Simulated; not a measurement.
# Dy2Cs2Se6Zn2, r2SCAN: a self-consistent calculation at fixed positions

Program: an electronic-structure code (development build), plane waves with its own PAW datasets. The cell matches entry 4317672 of the Crystallography Open Database, at 1.014 times its volume per atom.

## Input

Lengths are in Å, energies in eV and positions fractional. Keys for the starting density, mixing and convergence are left out.

```yaml
crystal:
  lattice:
    - [4.147551, 0.0, 0.0]
    - [2.073776, -7.920455, 0.0]
    - [0.0, 0.0, -10.961142]
  atoms:
    - { symbol: Dy, position: [0.0, 0.0, 0.0] }
    - { symbol: Dy, position: [0.0, 0.0, 0.5] }
    - { symbol: Cs, position: [0.74096, 0.51808, 0.75] }
    - { symbol: Cs, position: [0.25904, 0.48192, 0.25] }
    - { symbol: Se, position: [0.38134, 0.23732, 0.94178] }
    - { symbol: Se, position: [0.61866, 0.76268, 0.44178] }
    - { symbol: Se, position: [0.61866, 0.76268, 0.05822] }
    - { symbol: Se, position: [0.38134, 0.23732, 0.55822] }
    - { symbol: Se, position: [0.05468, 0.89064, 0.75] }
    - { symbol: Se, position: [0.94532, 0.10936, 0.25] }
    - { symbol: Zn, position: [0.4601, 0.0798, 0.75] }
    - { symbol: Zn, position: [0.5399, 0.9202, 0.25] }
kpoints:
  mp_grid: { grid: [5, 3, 2], shift: [0.0, 0.0, 0.0] }
magnetization:
  spin_polarized: false
scf:
  occupations: { method: fermi_dirac }
  lower_state_search: standard
hamiltonian:
  pseudopotentials: { kind: paw }
  xc: r2scan
total_charge: -1
basis:
  ecutwfc: 500
```

## Result

- Free energy: -72130.5056 eV per cell, -6010.8755 eV per atom (its zero depends on the PAW datasets)
- Energy extrapolated to zero smearing: -72130.1775 eV per cell
- Valence electrons: 179
- k-points at the start of the run: 16
- Spin: not polarised

Electrons near each atom are the smooth valence density's integral over a sphere (radii in Å: Dy 1.40, Cs 1.40, Se 1.40, Zn 1.40). The spheres may overlap, only waves up to 11 Å⁻¹ are summed, and the values aren't ionic charges.

| Atom | Electrons |
|---|---|
| Dy 1 | 17.85 |
| Dy 2 | 17.85 |
| Cs 3 | 6.70 |
| Cs 4 | 6.70 |
| Se 5 | 15.18 |
| Se 6 | 15.18 |
| Se 7 | 15.18 |
| Se 8 | 15.18 |
| Se 9 | 15.21 |
| Se 10 | 15.21 |
| Zn 11 | 11.34 |
| Zn 12 | 11.34 |

Long-wave Fourier components of the smooth valence density, as its integral over the cell times exp(-iG·r), in electrons:

| h k l | d, Å | Re | Im |
|---|---|---|---|
| 0 1 0 | 7.920 | 69.7 | 0.00 |
| 0 1 1 | 6.420 | 11.3 | 0.00 |
| 0 1 -1 | 6.420 | -11.3 | 0.00 |
| 0 0 2 | 5.481 | 14.4 | 0.00 |
| 0 1 2 | 4.507 | 6.96 | 0.00 |
| 0 1 -2 | 4.507 | 6.96 | 0.00 |
| 1 0 0 | 4.012 | -2.74 | 0.00 |
| 1 1 0 | 4.012 | -2.74 | 0.00 |
| 0 2 0 | 3.960 | 3.42 | 0.00 |
| 1 0 1 | 3.768 | 16.5 | 0.00 |
| 1 0 -1 | 3.768 | -16.5 | 0.00 |
| 1 1 1 | 3.768 | -16.5 | 0.00 |
| 1 1 -1 | 3.768 | 16.5 | 0.00 |
| 0 2 1 | 3.725 | -3.93 | 0.00 |

This state isn't known to be the ground state.
